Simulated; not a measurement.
# Tl4Mo2F8, a composed functional: a self-consistent calculation at fixed positions

Program: an electronic-structure code (development build), plane waves with its own PAW datasets. The cell is a known structure type with other elements put in, then strained and with its atoms displaced. It was generated, and needn't be a real material.

## Input

Lengths are in Å, energies in eV and positions fractional. Keys for the starting density, mixing and convergence are left out.

```yaml
crystal:
  lattice:
    - [6.515314, -0.050693, -1.3e-05]
    - [-3.301558, 5.686431, -0.049338]
    - [-1.7e-05, -0.073682, 8.332217]
  atoms:
    - { symbol: Tl, position: [0.992182, 0.98698, 0.007982] }
    - { symbol: Tl, position: [0.980928, 0.994437, 0.498781] }
    - { symbol: Tl, position: [0.670971, 0.338737, 0.16864] }
    - { symbol: Tl, position: [0.337479, 0.664651, 0.820846] }
    - { symbol: Mo, position: [0.673419, 0.336916, 0.691287] }
    - { symbol: Mo, position: [0.326512, 0.661012, 0.305568] }
    - { symbol: F, position: [0.661459, 0.341786, 0.476124] }
    - { symbol: F, position: [0.318357, 0.667706, 0.534331] }
    - { symbol: F, position: [0.188537, 0.818338, 0.235606] }
    - { symbol: F, position: [0.191861, 0.386855, 0.230557] }
    - { symbol: F, position: [0.632967, 0.827962, 0.235438] }
    - { symbol: F, position: [0.811588, 0.185693, 0.778065] }
    - { symbol: F, position: [0.368593, 0.184126, 0.761073] }
    - { symbol: F, position: [0.811673, 0.627492, 0.779018] }
kpoints:
  mp_grid: { grid: [3, 3, 2], shift: [0.0, 0.0, 0.5] }
magnetization:
  spin_polarized: false
scf:
  occupations: { method: methfessel_paxton, width: 0.1449 }
  lower_state_search: "off"
hamiltonian:
  pseudopotentials: { kind: paw }
  xc: { exchange: r2scan, correlation: pbesol }
basis:
  ecutwfc: 500
```

## Result

- Free energy: -62324.3500 eV per cell, -4451.7393 eV per atom (its zero depends on the PAW datasets)
- Energy extrapolated to zero smearing: -62324.3361 eV per cell
- Valence electrons: 136
- k-points at the start of the run: 9
- Spin: not polarised

Electrons near each atom are the smooth valence density's integral over a sphere (radii in Å: Tl 1.40, Mo 1.40, F 0.96). The spheres may overlap, only waves up to 11 Å⁻¹ are summed, and the values aren't ionic charges.

| Atom | Electrons |
|---|---|
| Tl 1 | 11.14 |
| Tl 2 | 11.12 |
| Tl 3 | 11.15 |
| Tl 4 | 11.15 |
| Mo 5 | 14.15 |
| Mo 6 | 14.41 |
| F 7 | 6.84 |
| F 8 | 6.79 |
| F 9 | 6.84 |
| F 10 | 6.94 |
| F 11 | 6.81 |
| F 12 | 6.82 |
| F 13 | 6.81 |
| F 14 | 6.83 |

Long-wave Fourier components of the smooth valence density, as its integral over the cell times exp(-iG·r), in electrons:

| h k l | d, Å | Re | Im |
|---|---|---|---|
| 0 0 1 | 8.331 | -6.42 | -0.08 |
| 1 -1 0 | 5.685 | -6.75 | 0.36 |
| 0 1 0 | 5.660 | -7.17 | 1.65 |
| 1 0 0 | 5.609 | -5.33 | 1.67 |
| 0 1 -1 | 4.720 | -8.97 | 0.74 |
| 1 -1 1 | 4.715 | 19.9 | -0.82 |
| 1 -1 -1 | 4.677 | -8.37 | -0.42 |
| 1 0 -1 | 4.672 | 19.9 | 2.09 |
| 0 1 1 | 4.644 | 19.9 | -0.78 |
| 1 0 1 | 4.634 | -8.76 | -0.07 |
| 0 0 2 | 4.166 | -31.3 | -1.04 |
| 0 1 -2 | 3.383 | 34.5 | -0.11 |
| 1 -1 2 | 3.374 | 5.73 | -1.05 |
| 1 0 -2 | 3.358 | 7.51 | 2.11 |

This state isn't known to be the ground state.
